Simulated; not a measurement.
# H4O4Pb4Br4, r2SCAN: a self-consistent calculation at fixed positions

Program: an electronic-structure code (development build), plane waves with its own PAW datasets. The cell is a known structure type with other elements put in, at an estimated volume, with no exact symmetry. It was generated, and needn't be a real material.

## Input

Lengths are in Å, energies in eV and positions fractional. Keys for the starting density, mixing and convergence are left out.

```yaml
crystal:
  lattice:
    - [7.35552919, -0.03508381, -0.109072]
    - [-0.01940657, 4.01575305, -0.01830883]
    - [-0.14789316, -0.04488133, 9.98605716]
  atoms:
    - { symbol: H, position: [0.300963, 0.250495, 0.382678] }
    - { symbol: H, position: [0.204993, 0.743355, 0.882908] }
    - { symbol: H, position: [0.796391, 0.250806, 0.114765] }
    - { symbol: H, position: [0.704187, 0.745492, 0.618293] }
    - { symbol: O, position: [0.377367, 0.252654, 0.458352] }
    - { symbol: O, position: [0.121024, 0.748595, 0.963473] }
    - { symbol: O, position: [0.878253, 0.256787, 0.037303] }
    - { symbol: O, position: [0.622286, 0.75337, 0.534089] }
    - { symbol: Pb, position: [0.190801, 0.248234, 0.08445] }
    - { symbol: Pb, position: [0.310071, 0.752984, 0.58519] }
    - { symbol: Pb, position: [0.692474, 0.256832, 0.412184] }
    - { symbol: Pb, position: [0.811416, 0.738396, 0.917304] }
    - { symbol: Br, position: [0.055771, 0.753795, 0.323879] }
    - { symbol: Br, position: [0.44711, 0.258287, 0.824308] }
    - { symbol: Br, position: [0.553357, 0.757181, 0.17896] }
    - { symbol: Br, position: [0.946579, 0.247887, 0.679804] }
kpoints:
  mp_grid: { grid: [3, 5, 2], shift: [0.5, 0.0, 0.0] }
magnetization:
  spin_polarized: false
scf:
  occupations: { method: fermi_dirac }
  lower_state_search: "off"
hamiltonian:
  pseudopotentials: { kind: paw }
  xc: r2scan
basis:
  ecutwfc: 500
```

## Result

- Free energy: -61201.0311 eV per cell, -3825.0644 eV per atom (its zero depends on the PAW datasets)
- Energy extrapolated to zero smearing: -61201.0311 eV per cell
- Valence electrons: 112
- k-points at the start of the run: 16
- Spin: not polarised

Electrons near each atom are the smooth valence density's integral over a sphere (radii in Å: H 0.66, O 0.95, Pb 1.40, Br 1.40). The spheres may overlap, only waves up to 11 Å⁻¹ are summed, and the values aren't ionic charges.

| Atom | Electrons |
|---|---|
| H 1 | 1.16 |
| H 2 | 0.90 |
| H 3 | 0.98 |
| H 4 | 0.92 |
| O 5 | 5.90 |
| O 6 | 5.82 |
| O 7 | 5.85 |
| O 8 | 5.81 |
| Pb 9 | 11.84 |
| Pb 10 | 11.82 |
| Pb 11 | 11.83 |
| Pb 12 | 11.86 |
| Br 13 | 6.09 |
| Br 14 | 6.09 |
| Br 15 | 6.10 |
| Br 16 | 6.09 |

Long-wave Fourier components of the smooth valence density, as its integral over the cell times exp(-iG·r), in electrons:

| h k l | d, Å | Re | Im |
|---|---|---|---|
| 0 0 1 | 9.982 | 0.30 | -0.59 |
| 1 0 0 | 7.353 | 0.19 | -0.04 |
| 1 0 -1 | 6.006 | 21.3 | -0.23 |
| 1 0 1 | 5.838 | 21.6 | 0.39 |
| 0 0 2 | 4.991 | 27.6 | 0.77 |
| 1 0 -2 | 4.188 | 18.3 | 0.24 |
| 1 0 2 | 4.074 | -17.3 | -0.23 |
| 0 1 0 | 4.016 | -0.96 | -0.03 |
| 0 1 -1 | 3.737 | 9.54 | 0.16 |
| 0 1 1 | 3.713 | -10.9 | -0.64 |
| 2 0 0 | 3.676 | -15.1 | 0.35 |
| 1 -1 0 | 3.539 | -0.25 | -1.01 |
| 1 1 0 | 3.510 | -0.11 | -1.03 |
| 2 0 -1 | 3.484 | 14.8 | -0.29 |

This state isn't known to be the ground state.
